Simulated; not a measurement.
# Cu4CrYb, PBE +U: a self-consistent calculation at fixed positions

Program: an electronic-structure code (development build), plane waves with its own PAW datasets. The cell is a known structure type with other elements put in, at an estimated volume. It was generated, and needn't be a real material.

## Input

Lengths are in Å, energies in eV and positions fractional. Keys for the starting density, mixing and convergence are left out.

```yaml
crystal:
  lattice:
    - [0.0, 3.44134242, 3.44134242]
    - [3.44134242, 0.0, 3.44134242]
    - [3.44134242, 3.44134242, 0.0]
  atoms:
    - { symbol: Cu, position: [0.37413, 0.37413, 0.37413], spin: 1.0 }
    - { symbol: Cu, position: [0.87761, 0.37413, 0.37413], spin: -1.0 }
    - { symbol: Cu, position: [0.37413, 0.37413, 0.87761], spin: 1.0 }
    - { symbol: Cu, position: [0.37413, 0.87761, 0.37413], spin: -1.0 }
    - { symbol: Cr, position: [0.0, 0.0, 0.0], spin: 3.0 }
    - { symbol: Yb, position: [0.75, 0.75, 0.75], spin: -1.0 }
kpoints:
  mp_grid: { grid: [5, 5, 5], shift: [0.0, 0.0, 0.0] }
magnetization:
  spin_polarized: true
scf:
  occupations: { method: methfessel_paxton, width: 0.1321 }
hamiltonian:
  pseudopotentials: { kind: paw }
  xc: pbe
  hubbard:
    projectors: all-electron-ortho-atomic
    sites:
      - { species: Cr, l: d, u_eff: 1.06 }
      - { species: Cu, l: d, u_eff: 6.15 }
      - { species: Yb, l: f, u_eff: 3.45 }
basis:
  ecutwfc: 420
```

## Result

- Free energy: -43669.2819 eV per cell, -7278.2136 eV per atom (its zero depends on the PAW datasets)
- Energy extrapolated to zero smearing: -43669.2796 eV per cell
- Valence electrons: 114
- k-points at the start of the run: 27
- Spin: collinear
- Total spin moment of the cell: about 4.7 μB

Electrons near each atom are the smooth valence density's integral over a sphere (radii in Å: Cu 1.40, Cr 1.40, Yb 1.40). The spheres may overlap, only waves up to 11 Å⁻¹ are summed, and the values aren't ionic charges. The spin moments are the program's own, from other spheres that don't overlap.

| Atom | Electrons | Spin moment, μB |
|---|---|---|
| Cu 1 | 19.06 | 0.04 |
| Cu 2 | 19.06 | 0.04 |
| Cu 3 | 19.06 | 0.04 |
| Cu 4 | 19.06 | 0.04 |
| Cr 5 | 13.05 | 3.86 |
| Yb 6 | 22.27 | 0.12 |

Long-wave Fourier components of the smooth valence density, as its integral over the cell times exp(-iG·r), in electrons:

| h k l | d, Å | Re | Im |
|---|---|---|---|
| 0 0 1 | 3.974 | -11.6 | -4.35 |
| 0 1 0 | 3.974 | -11.6 | -4.35 |
| 1 0 0 | 3.974 | -11.6 | -4.35 |
| 1 1 1 | 3.974 | -11.6 | 4.35 |
| 0 1 1 | 3.441 | -8.24 | 0.00 |
| 1 0 1 | 3.441 | -8.24 | 0.00 |
| 1 1 0 | 3.441 | -8.24 | 0.00 |
| 1 -1 0 | 2.433 | 22.3 | 0.00 |
| 0 1 -1 | 2.433 | 22.3 | 0.00 |
| 1 0 -1 | 2.433 | 22.3 | 0.00 |
| 1 2 1 | 2.433 | 22.3 | 0.00 |
| 2 1 1 | 2.433 | 22.3 | 0.00 |
| 1 1 2 | 2.433 | 22.3 | 0.00 |
| 0 2 1 | 2.075 | 23.6 | -28.9 |

This state isn't known to be the ground state.
